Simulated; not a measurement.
# SeY, a composed functional: a self-consistent calculation at fixed positions

Program: an electronic-structure code (development build), plane waves with its own PAW datasets. The cell matches entry 1527462 of the Crystallography Open Database, at 0.982 times its volume per atom.

## Input

Lengths are in Å, energies in eV and positions fractional. Keys for the starting density, mixing and convergence are left out.

```yaml
crystal:
  lattice:
    - [0.0, 2.85719, 2.85719]
    - [2.85719, 0.0, 2.85719]
    - [2.85719, 2.85719, 0.0]
  atoms:
    - { symbol: Se, position: [0.0, 0.0, 0.0] }
    - { symbol: "Y", position: [0.5, 0.5, 0.5] }
kpoints:
  mp_grid: { grid: [3, 3, 3], shift: [0, 0, 0] }
magnetization:
  spin_polarized: false
scf:
  occupations: { method: cold, width: 0.1368 }
hamiltonian:
  pseudopotentials: { kind: paw }
  xc:
    exchange: pbe
    correlation: pbe
    exx: { coeff: 0.236, omega: 0.236 }
basis:
  ecutwfc: 420
```

## Result

The hybrid ran on the mesh above. Its free energy and density were then corrected to a 6×6×6 mesh, by adding the change that a PBE run showed between the two meshes.

- Free energy: -9325.2577 eV per cell, -4662.6289 eV per atom (its zero depends on the PAW datasets)
- Valence electrons: 27
- k-points at the start of the run: 4
- Spin: not polarised

Electrons near each atom are the smooth valence density's integral over a sphere (radii in Å: Se 1.40, Y 1.40). The spheres may overlap, only waves up to 11 Å⁻¹ are summed, and the values aren't ionic charges.

| Atom | Electrons |
|---|---|
| Se 1 | 15.29 |
| Y 2 | 8.86 |

Long-wave Fourier components of the smooth valence density, as its integral over the cell times exp(-iG·r), in electrons:

| h k l | d, Å | Re | Im |
|---|---|---|---|
| 0 1 0 | 3.299 | 5.79 | 0.00 |
| 1 0 0 | 3.299 | 5.79 | 0.00 |
| 1 1 1 | 3.299 | 5.79 | 0.00 |
| 0 0 1 | 3.299 | 5.79 | 0.00 |
| 0 1 1 | 2.857 | 15.5 | 0.00 |
| 1 0 1 | 2.857 | 15.5 | 0.00 |
| 1 1 0 | 2.857 | 15.5 | 0.00 |
| 1 1 2 | 2.020 | 10.7 | 0.00 |
| 1 2 1 | 2.020 | 10.7 | 0.00 |
| 1 -1 0 | 2.020 | 10.7 | 0.00 |
| 2 1 1 | 2.020 | 10.7 | 0.00 |
| 0 1 -1 | 2.020 | 10.7 | 0.00 |
| 1 0 -1 | 2.020 | 10.7 | 0.00 |
| 1 2 2 | 1.723 | 4.58 | 0.00 |

This state isn't known to be the ground state.
